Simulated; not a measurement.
# FeSnAg2S4, r2SCAN +U with spin-orbit coupling: a self-consistent calculation at fixed positions

Program: an electronic-structure code (development build), plane waves with its own PAW datasets. The cell matches entry 1008963 of the Crystallography Open Database, at 1.004 times its volume per atom.

## Input

Lengths are in Å, energies in eV and positions fractional. Keys for the starting density, mixing and convergence are left out.

```yaml
crystal:
  lattice:
    - [0.0, 5.748551, 0.0]
    - [5.748551, 0.0, 0.0]
    - [2.874275, 2.874275, -5.488163]
  atoms:
    - { symbol: Fe, position: [0.0, 0.0, 0.0], spin: 4, spin_axis: [0.0, 1.0, 0.0] }
    - { symbol: Sn, position: [0.5, 0.5, 0.0] }
    - { symbol: Ag, position: [0.25, 0.75, 0.5] }
    - { symbol: Ag, position: [0.75, 0.25, 0.5] }
    - { symbol: S, position: [0.377, 0.377, 0.736] }
    - { symbol: S, position: [0.623, 0.113, 0.264] }
    - { symbol: S, position: [0.887, 0.887, 0.736] }
    - { symbol: S, position: [0.113, 0.623, 0.264] }
kpoints:
  mp_grid: { grid: [4, 4, 4], shift: [0.0, 0.0, 0.0] }
magnetization:
  noncollinear: true
  spin_orbit: true
scf:
  occupations: { method: fermi_dirac }
hamiltonian:
  pseudopotentials: { kind: paw_fr }
  xc: r2scan
  hubbard:
    projectors: all-electron-ortho-atomic
    sites: [{ species: Fe, l: d, u_eff: 1.2 }]
basis:
  ecutwfc: 500
```

## Result

- Free energy: -29329.6129 eV per cell, -3666.2016 eV per atom (its zero depends on the PAW datasets)
- Energy extrapolated to zero smearing: -29329.6087 eV per cell
- Valence electrons: 92
- k-points at the start of the run: 26
- Spin: spinor wavefunctions
- Total spin moment of the cell: about (0.0, 4.0, 0.0) μB

Electrons near each atom are the smooth valence density's integral over a sphere (radii in Å: Fe 1.40, Sn 1.40, Ag 1.40, S 1.32). The spheres may overlap, only waves up to 11 Å⁻¹ are summed, and the values aren't ionic charges. The spin moments are the program's own, under a smooth weight round each atom that overlaps its neighbours', so an atom can show some of a neighbour's spin and they needn't add up to the total.

| Atom | Electrons | Spin moment (x, y, z), μB |
|---|---|---|
| Fe 1 | 15.05 | 0.00, 3.36, 0.00 |
| Sn 2 | 12.14 | 0.00, 0.00, 0.00 |
| Ag 3 | 18.28 | 0.00, 0.03, 0.00 |
| Ag 4 | 18.28 | 0.00, 0.03, 0.00 |
| S 5 | 5.44 | 0.00, 0.06, 0.00 |
| S 6 | 5.44 | 0.00, 0.06, 0.00 |
| S 7 | 5.44 | 0.00, 0.06, 0.00 |
| S 8 | 5.44 | 0.00, 0.06, 0.00 |

Eigenvalues of the Hubbard occupation matrices (spin and orbital together):

- Fe 1 3d: 0.08 0.09 0.09 0.18 0.93 0.99 0.99 0.99 0.99 1.00

Long-wave Fourier components of the smooth valence density, as its integral over the cell times exp(-iG·r), in electrons:

| h k l | d, Å | Re | Im |
|---|---|---|---|
| 0 0 1 | 5.488 | -9.32 | 0.00 |
| 0 1 1 | 5.092 | 3.17 | 0.00 |
| 1 0 1 | 5.092 | 3.17 | 0.00 |
| 0 1 0 | 5.092 | 3.17 | 0.00 |
| 1 0 0 | 5.092 | 3.17 | 0.00 |
| 1 1 1 | 4.065 | -7.23 | 0.00 |
| 1 -1 0 | 4.065 | -7.23 | 0.00 |
| 1 1 0 | 3.267 | 47.2 | 12.0 |
| 1 -1 1 | 3.267 | 47.2 | 12.0 |
| 1 -1 -1 | 3.267 | 47.2 | -12.0 |
| 1 1 2 | 3.267 | 47.2 | -12.0 |
| 0 1 2 | 3.087 | 2.95 | 0.00 |
| 0 1 -1 | 3.087 | 2.95 | 0.00 |
| 1 0 2 | 3.087 | 2.95 | 0.00 |

This state isn't known to be the ground state.
